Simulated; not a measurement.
# CdBr2, r2SCAN: a self-consistent calculation at fixed positions

Program: an electronic-structure code (development build), plane waves with its own PAW datasets. The cell is a known structure type with other elements put in, then strained and with its atoms displaced. It was generated, and needn't be a real material.

## Input

Lengths are in Å, energies in eV and positions fractional. Keys for the starting density, mixing and convergence are left out.

```yaml
crystal:
  lattice:
    - [4.093124, 0.01218, -0.052636]
    - [-2.036013, 3.511688, 0.027498]
    - [-0.090865, -2.343012, 6.64762]
  atoms:
    - { symbol: Cd, position: [0.023113, 0.057712, 0.064566] }
    - { symbol: Br, position: [0.199072, 0.471245, 0.750455] }
    - { symbol: Br, position: [0.767683, 0.570409, 0.194937] }
kpoints:
  mp_grid: { grid: [5, 5, 3], shift: [0.5, 0.0, 0.0] }
magnetization:
  spin_polarized: false
scf:
  occupations: { method: fermi_dirac }
  lower_state_search: "off"
hamiltonian:
  pseudopotentials: { kind: paw }
  xc: r2scan
basis:
  ecutwfc: 500
```

## Result

- Free energy: -13855.3764 eV per cell, -4618.4588 eV per atom (its zero depends on the PAW datasets)
- Energy extrapolated to zero smearing: -13855.3764 eV per cell
- Valence electrons: 34
- k-points at the start of the run: 38
- Spin: not polarised

Electrons near each atom are the smooth valence density's integral over a sphere (radii in Å: Cd 1.40, Br 1.40). The spheres may overlap, only waves up to 11 Å⁻¹ are summed, and the values aren't ionic charges.

| Atom | Electrons |
|---|---|
| Cd 1 | 18.81 |
| Br 2 | 6.03 |
| Br 3 | 6.40 |

Long-wave Fourier components of the smooth valence density, as its integral over the cell times exp(-iG·r), in electrons:

| h k l | d, Å | Re | Im |
|---|---|---|---|
| 0 0 1 | 6.647 | 18.5 | -6.51 |
| 1 -1 0 | 3.487 | 15.0 | 3.32 |
| 1 0 0 | 3.479 | 16.0 | -1.95 |
| 0 1 -1 | 3.464 | 11.3 | 1.67 |
| 1 0 -1 | 3.365 | 7.47 | 4.14 |
| 0 0 2 | 3.323 | 3.84 | -12.5 |
| 0 1 0 | 3.318 | 6.87 | -4.17 |
| 1 -1 1 | 3.303 | 7.99 | -5.26 |
| 1 -1 -1 | 2.911 | 16.0 | 8.09 |
| 0 1 -2 | 2.873 | 15.4 | 3.81 |
| 1 0 1 | 2.861 | 16.1 | -5.47 |
| 1 0 -2 | 2.679 | 7.29 | 8.24 |
| 0 1 1 | 2.639 | 9.34 | -8.47 |
| 1 -1 2 | 2.614 | 8.43 | -7.86 |

This state isn't known to be the ground state.
